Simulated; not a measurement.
# MnF3K, PBE: a self-consistent calculation at fixed positions

Program: an electronic-structure code (development build), plane waves with its own PAW datasets. The cell is strained, with displaced atoms. It was generated, and needn't be a real material.

## Input

Lengths are in Å, energies in eV and positions fractional. Keys for the starting density, mixing and convergence are left out.

```yaml
crystal:
  lattice:
    - [4.2345, 0.000728, -0.000569]
    - [0.000728, 4.23829, -0.00046]
    - [-0.000569, -0.00046, 4.229989]
  atoms:
    - { symbol: Mn, position: [0.549457, 0.46529, 0.479088] }
    - { symbol: F, position: [0.012154, 0.502541, 0.502574] }
    - { symbol: F, position: [0.506399, 0.938194, 0.456733] }
    - { symbol: F, position: [0.48485, 0.489046, 0.996262] }
    - { symbol: K, position: [0.03531, 0.00193, 0.026003] }
kpoints:
  mp_grid: { grid: [4, 4, 4], shift: [0.0, 0.0, 0.5] }
magnetization:
  spin_polarized: false
scf:
  occupations: { method: fermi_dirac }
  lower_state_search: "off"
hamiltonian:
  pseudopotentials: { kind: paw }
  xc: pbe
basis:
  ecutwfc: 420
```

## Result

- Free energy: -7863.0644 eV per cell, -1572.6129 eV per atom (its zero depends on the PAW datasets)
- Energy extrapolated to zero smearing: -7862.9428 eV per cell
- Valence electrons: 45
- k-points at the start of the run: 32
- Spin: not polarised

Electrons near each atom are the smooth valence density's integral over a sphere (radii in Å: Mn 1.40, F 0.96, K 1.40). The spheres may overlap, only waves up to 11 Å⁻¹ are summed, and the values aren't ionic charges.

| Atom | Electrons |
|---|---|
| Mn 1 | 14.33 |
| F 2 | 6.69 |
| F 3 | 6.68 |
| F 4 | 6.68 |
| K 5 | 7.82 |

Long-wave Fourier components of the smooth valence density, as its integral over the cell times exp(-iG·r), in electrons:

| h k l | d, Å | Re | Im |
|---|---|---|---|
| 0 1 0 | 4.238 | -12.1 | -0.64 |
| 1 0 0 | 4.234 | -11.5 | 1.46 |
| 0 0 1 | 4.230 | -11.7 | -4.08 |
| 1 1 0 | 2.996 | 9.97 | -2.62 |
| 1 -1 0 | 2.995 | 8.84 | -3.52 |
| 0 1 -1 | 2.994 | 9.82 | 0.76 |
| 0 1 1 | 2.994 | 10.3 | -1.41 |
| 1 0 -1 | 2.993 | 8.60 | -6.50 |
| 1 0 1 | 2.992 | 9.26 | -2.64 |
| 1 1 -1 | 2.445 | 9.55 | 2.45 |
| 1 1 1 | 2.445 | 8.08 | 1.27 |
| 1 -1 -1 | 2.444 | 10.2 | 2.11 |
| 1 -1 1 | 2.444 | 9.74 | 1.18 |
| 0 2 0 | 2.119 | 21.9 | 6.74 |

This state isn't known to be the ground state.
